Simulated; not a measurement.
# NiSb7S3, a composed functional: a self-consistent calculation at fixed positions

Program: an electronic-structure code (development build), plane waves with its own PAW datasets. The system is an isolated atom, molecule or cluster in a periodic box.

## Input

Lengths are in Å, energies in eV and positions fractional. Keys for the starting density, mixing and convergence are left out.

```yaml
crystal:
  lattice:
    - [12.384785, 0.0, 0.0]
    - [0.0, 12.365331, 0.0]
    - [0.0, 0.0, 12.480672]
  atoms:
    - { symbol: Ni, position: [0.546961574, 0.562657745, 0.551436426] }
    - { symbol: Sb, position: [0.311671278, 0.522551679, 0.405223515] }
    - { symbol: Sb, position: [0.518115371, 0.667635897, 0.291152161] }
    - { symbol: S, position: [0.554024616, 0.442810255, 0.412981164] }
    - { symbol: Sb, position: [0.45238637, 0.293867976, 0.479461679] }
    - { symbol: S, position: [0.407311737, 0.488070571, 0.637880022] }
    - { symbol: Sb, position: [0.645175023, 0.420155566, 0.637346126] }
    - { symbol: Sb, position: [0.29340636, 0.650723485, 0.656591781] }
    - { symbol: S, position: [0.469502819, 0.706132024, 0.469487373] }
    - { symbol: Sb, position: [0.70659364, 0.630864108, 0.476764835] }
    - { symbol: Sb, position: [0.557125739, 0.681837653, 0.708847839] }
kpoints:
  mp_grid: { grid: [1, 1, 1], shift: [0.0, 0.0, 0.0] }
magnetization:
  spin_polarized: false
scf:
  occupations: { method: fermi_dirac }
  lower_state_search: "off"
hamiltonian:
  pseudopotentials: { kind: paw }
  xc: { exchange: r2scan, correlation: pbe }
total_charge: 1
basis:
  ecutwfc: 500
```

## Result

- Free energy: -54040.0667 eV per cell, -4912.7333 eV per atom (its zero depends on the PAW datasets)
- Energy extrapolated to zero smearing: -54039.9070 eV per cell
- Valence electrons: 140
- k-points at the start of the run: 1
- Spin: not polarised

Electrons near each atom are the smooth valence density's integral over a sphere (radii in Å: Ni 1.38, Sb 1.40, S 1.32). The spheres may overlap, only waves up to 11 Å⁻¹ are summed, and the values aren't ionic charges.

| Atom | Electrons |
|---|---|
| Ni 1 | 18.45 |
| Sb 2 | 12.69 |
| Sb 3 | 12.91 |
| S 4 | 5.36 |
| Sb 5 | 12.89 |
| S 6 | 5.33 |
| Sb 7 | 12.89 |
| Sb 8 | 12.84 |
| S 9 | 5.39 |
| Sb 10 | 12.93 |
| Sb 11 | 12.88 |

Long-wave Fourier components of the smooth valence density, as its integral over the cell times exp(-iG·r), in electrons:

| h k l | d, Å | Re | Im |
|---|---|---|---|
| 0 0 1 | 12.481 | -95.8 | 16.8 |
| 1 0 0 | 12.385 | -95.9 | 3.37 |
| 0 1 0 | 12.365 | -90.6 | 38.7 |
| 1 0 1 | 8.791 | 59.2 | -12.0 |
| 1 0 -1 | 8.791 | 68.5 | 5.37 |
| 0 1 1 | 8.784 | 58.6 | -28.0 |
| 0 1 -1 | 8.784 | 70.2 | -4.61 |
| 1 1 0 | 8.751 | 57.1 | -25.8 |
| 1 -1 0 | 8.751 | 61.4 | 19.7 |
| 1 1 1 | 7.165 | -28.9 | 25.6 |
| 1 1 -1 | 7.165 | -44.6 | -8.03 |
| 1 -1 1 | 7.165 | -41.5 | -2.95 |
| 1 -1 -1 | 7.165 | -49.8 | 0.03 |
| 0 0 2 | 6.240 | 19.8 | -14.4 |

This state isn't known to be the ground state.
